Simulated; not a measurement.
# Ag2Se4Al2, PBE: a self-consistent calculation at fixed positions

Program: an electronic-structure code (development build), plane waves with its own PAW datasets. The cell is strained, with displaced atoms. It was generated, and needn't be a real material.

## Input

Lengths are in Å, energies in eV and positions fractional. Keys for the starting density, mixing and convergence are left out.

```yaml
crystal:
  lattice:
    - [0.000693, 5.94743, -0.046983]
    - [5.951693, 0.000693, -0.001822]
    - [2.977837, 3.016462, -5.400849]
  atoms:
    - { symbol: Ag, position: [0.979755, 0.9992, 0.99314] }
    - { symbol: Ag, position: [0.705122, 0.221505, 0.557084] }
    - { symbol: Se, position: [0.390671, 0.397585, 0.739423] }
    - { symbol: Se, position: [0.605849, 0.144471, 0.228908] }
    - { symbol: Se, position: [0.913463, 0.850728, 0.723536] }
    - { symbol: Se, position: [0.163486, 0.656554, 0.225009] }
    - { symbol: Al, position: [0.501886, 0.521707, 0.989152] }
    - { symbol: Al, position: [0.265731, 0.784816, 0.465481] }
kpoints:
  mp_grid: { grid: [4, 4, 4], shift: [0.5, 0.5, 0.5] }
magnetization:
  spin_polarized: false
scf:
  occupations: { method: fermi_dirac }
  lower_state_search: "off"
hamiltonian:
  pseudopotentials: { kind: paw }
  xc: pbe
basis:
  ecutwfc: 420
```

## Result

- Free energy: -38136.4650 eV per cell, -4767.0581 eV per atom (its zero depends on the PAW datasets)
- Energy extrapolated to zero smearing: -38136.4650 eV per cell
- Valence electrons: 108
- k-points at the start of the run: 32
- Spin: not polarised

Electrons near each atom are the smooth valence density's integral over a sphere (radii in Å: Ag 1.40, Se 1.40, Al 1.40). The spheres may overlap, only waves up to 11 Å⁻¹ are summed, and the values aren't ionic charges.

| Atom | Electrons |
|---|---|
| Ag 1 | 18.15 |
| Ag 2 | 18.16 |
| Se 3 | 15.24 |
| Se 4 | 15.22 |
| Se 5 | 15.28 |
| Se 6 | 15.18 |
| Al 7 | 2.19 |
| Al 8 | 2.38 |

Long-wave Fourier components of the smooth valence density, as the integral over the cell of the density times exp(-iG·r), in electrons:

| h k l | d, Å | Re | Im |
|---|---|---|---|
| 0 0 1 | 5.376 | 1.86 | 6.33 |
| 1 0 1 | 5.239 | 9.94 | -8.62 |
| 0 1 1 | 5.208 | 14.8 | 10.5 |
| 0 1 0 | 5.206 | 16.0 | -10.7 |
| 1 0 0 | 5.170 | 7.28 | 11.2 |
| 1 1 1 | 4.207 | -0.54 | 0.46 |
| 1 -1 0 | 4.206 | -0.69 | -6.69 |
| 1 1 2 | 3.332 | 30.7 | -46.0 |
| 1 -1 1 | 3.330 | 23.5 | 44.4 |
| 1 -1 -1 | 3.296 | 19.3 | -37.1 |
| 1 1 0 | 3.295 | 35.3 | 52.2 |
| 1 0 2 | 3.091 | 20.1 | 16.4 |
| 0 1 2 | 3.071 | 10.1 | -12.5 |
| 0 1 -1 | 3.069 | 6.79 | 12.5 |

This state isn't known to be the ground state.
